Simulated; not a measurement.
# Se4Cm2, r2SCAN: a self-consistent calculation at fixed positions

Program: an electronic-structure code (development build), plane waves with its own PAW datasets. The cell is strained, with displaced atoms. It was generated, and needn't be a real material.

## Input

Lengths are in Å, energies in eV and positions fractional. Keys for the starting density, mixing and convergence are left out.

```yaml
crystal:
  lattice:
    - [4.062021, 0.046366, 0.001644]
    - [0.046366, 4.000827, 0.093994]
    - [0.003359, 0.192049, 8.400617]
  atoms:
    - { symbol: Se, position: [0.032204, 0.00027, 0.994935] }
    - { symbol: Se, position: [0.491252, 0.420009, 0.019821] }
    - { symbol: Se, position: [0.611108, 0.008439, 0.607431] }
    - { symbol: Se, position: [0.011862, 0.466756, 0.397106] }
    - { symbol: Cm, position: [0.58826, 0.976695, 0.24224] }
    - { symbol: Cm, position: [0.933776, 0.513134, 0.733567] }
kpoints:
  mp_grid: { grid: [5, 5, 2], shift: [0.5, 0.0, 0.0] }
magnetization:
  spin_polarized: true
scf:
  occupations: { method: fermi_dirac }
hamiltonian:
  pseudopotentials: { kind: paw }
  xc: r2scan
basis:
  ecutwfc: 500
```

## Result

- Free energy: -54318.7341 eV per cell, -9053.1224 eV per atom (its zero depends on the PAW datasets)
- Energy extrapolated to zero smearing: -54318.7094 eV per cell
- Valence electrons: 100
- k-points at the start of the run: 26
- Spin: collinear
- Total spin moment of the cell: about 13.6 μB

Electrons near each atom are the smooth valence density's integral over a sphere (radii in Å: Se 1.40, Cm 1.40). The spheres may overlap, only waves up to 11 Å⁻¹ are summed, and the values aren't ionic charges. The spin moments are the program's own, from other spheres that don't overlap.

| Atom | Electrons | Spin moment, μB |
|---|---|---|
| Se 1 | 15.18 | -0.09 |
| Se 2 | 15.24 | -0.08 |
| Se 3 | 15.31 | -0.06 |
| Se 4 | 15.13 | -0.07 |
| Cm 5 | 15.46 | 6.47 |
| Cm 6 | 15.47 | 6.50 |

Long-wave Fourier components of the smooth valence density, as its integral over the cell times exp(-iG·r), in electrons:

| h k l | d, Å | Re | Im |
|---|---|---|---|
| 0 0 1 | 8.394 | 5.23 | -1.14 |
| 0 0 2 | 4.197 | 7.05 | -6.36 |
| 1 0 0 | 4.061 | 3.53 | 15.6 |
| 0 1 0 | 3.997 | 1.76 | -6.64 |
| 0 1 1 | 3.675 | 2.22 | -9.26 |
| 1 0 -1 | 3.656 | -0.02 | -17.3 |
| 1 0 1 | 3.656 | -8.26 | -0.02 |
| 0 1 -1 | 3.545 | 4.40 | 2.32 |
| 0 1 2 | 2.964 | 1.56 | -24.7 |
| 1 0 -2 | 2.918 | -8.07 | -30.7 |
| 1 0 2 | 2.918 | 9.59 | 10.7 |
| 1 1 0 | 2.882 | -16.0 | 9.99 |
| 0 1 -2 | 2.830 | 0.34 | 8.71 |
| 1 -1 0 | 2.817 | -13.4 | 4.09 |

This state isn't known to be the ground state. An open f shell has many self-consistent states, and a run often ends in a higher one.
